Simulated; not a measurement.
# Ta3N3, a composed functional: a self-consistent calculation at fixed positions

Program: an electronic-structure code (development build), plane waves with its own PAW datasets. The cell matches entry 1539256 of the Crystallography Open Database, at 0.985 times its volume per atom.

## Input

Lengths are in Å, energies in eV and positions fractional. Keys for the starting density, mixing and convergence are left out.

```yaml
crystal:
  lattice:
    - [5.15836724, 0.0, 0.0]
    - [-2.57918362, 4.46727536, 0.0]
    - [0.0, 0.0, 2.89306305]
  atoms:
    - { symbol: Ta, position: [0.0, 0.0, 0.0] }
    - { symbol: "N", position: [0.5, 0.0, 0.0] }
    - { symbol: "N", position: [0.5, 0.5, 0.0] }
    - { symbol: "N", position: [0.0, 0.5, 0.0] }
    - { symbol: Ta, position: [0.3333, 0.6667, 0.5] }
    - { symbol: Ta, position: [0.6666, 0.3333, 0.5] }
kpoints:
  mp_grid: { grid: [4, 4, 6], shift: [0.0, 0.0, 0.5] }
magnetization:
  spin_polarized: false
scf:
  occupations: { method: fermi_dirac }
  lower_state_search: "off"
hamiltonian:
  pseudopotentials: { kind: paw }
  xc:
    exchange: { pbe: { weight: 1.0, kappa: 1.183, mu: 0.1255 } }
    correlation: lda
basis:
  ecutwfc: 420
```

## Result

- Free energy: -30805.9266 eV per cell, -5134.3211 eV per atom (its zero depends on the PAW datasets)
- Energy extrapolated to zero smearing: -30805.9067 eV per cell
- Valence electrons: 54
- k-points at the start of the run: 21
- Spin: not polarised

Electrons near each atom are the smooth valence density's integral over a sphere (radii in Å: Ta 1.40, N 1.02). The spheres may overlap, only waves up to 11 Å⁻¹ are summed, and the values aren't ionic charges.

| Atom | Electrons |
|---|---|
| Ta 1 | 11.07 |
| N 2 | 5.22 |
| N 3 | 5.22 |
| N 4 | 5.22 |
| Ta 5 | 12.01 |
| Ta 6 | 12.01 |

Long-wave Fourier components of the smooth valence density, as its integral over the cell times exp(-iG·r), in electrons:

| h k l | d, Å | Re | Im |
|---|---|---|---|
| 1 0 0 | 4.467 | -4.13 | 0.00 |
| 1 -1 0 | 4.467 | -4.13 | 0.00 |
| 0 1 0 | 4.467 | -4.13 | 0.00 |
| 0 0 1 | 2.893 | 3.43 | 0.00 |
| 2 -1 0 | 2.579 | 13.3 | 0.01 |
| 1 1 0 | 2.579 | 13.3 | 0.00 |
| 1 -2 0 | 2.579 | 13.3 | 0.00 |
| 1 0 1 | 2.428 | 6.80 | 0.00 |
| 1 0 -1 | 2.428 | 6.80 | 0.00 |
| 1 -1 1 | 2.428 | 6.80 | 0.00 |
| 1 -1 -1 | 2.428 | 6.80 | 0.00 |
| 0 1 1 | 2.428 | 6.80 | 0.00 |
| 0 1 -1 | 2.428 | 6.80 | 0.00 |
| 2 0 0 | 2.234 | 7.67 | 0.00 |

This state isn't known to be the ground state.
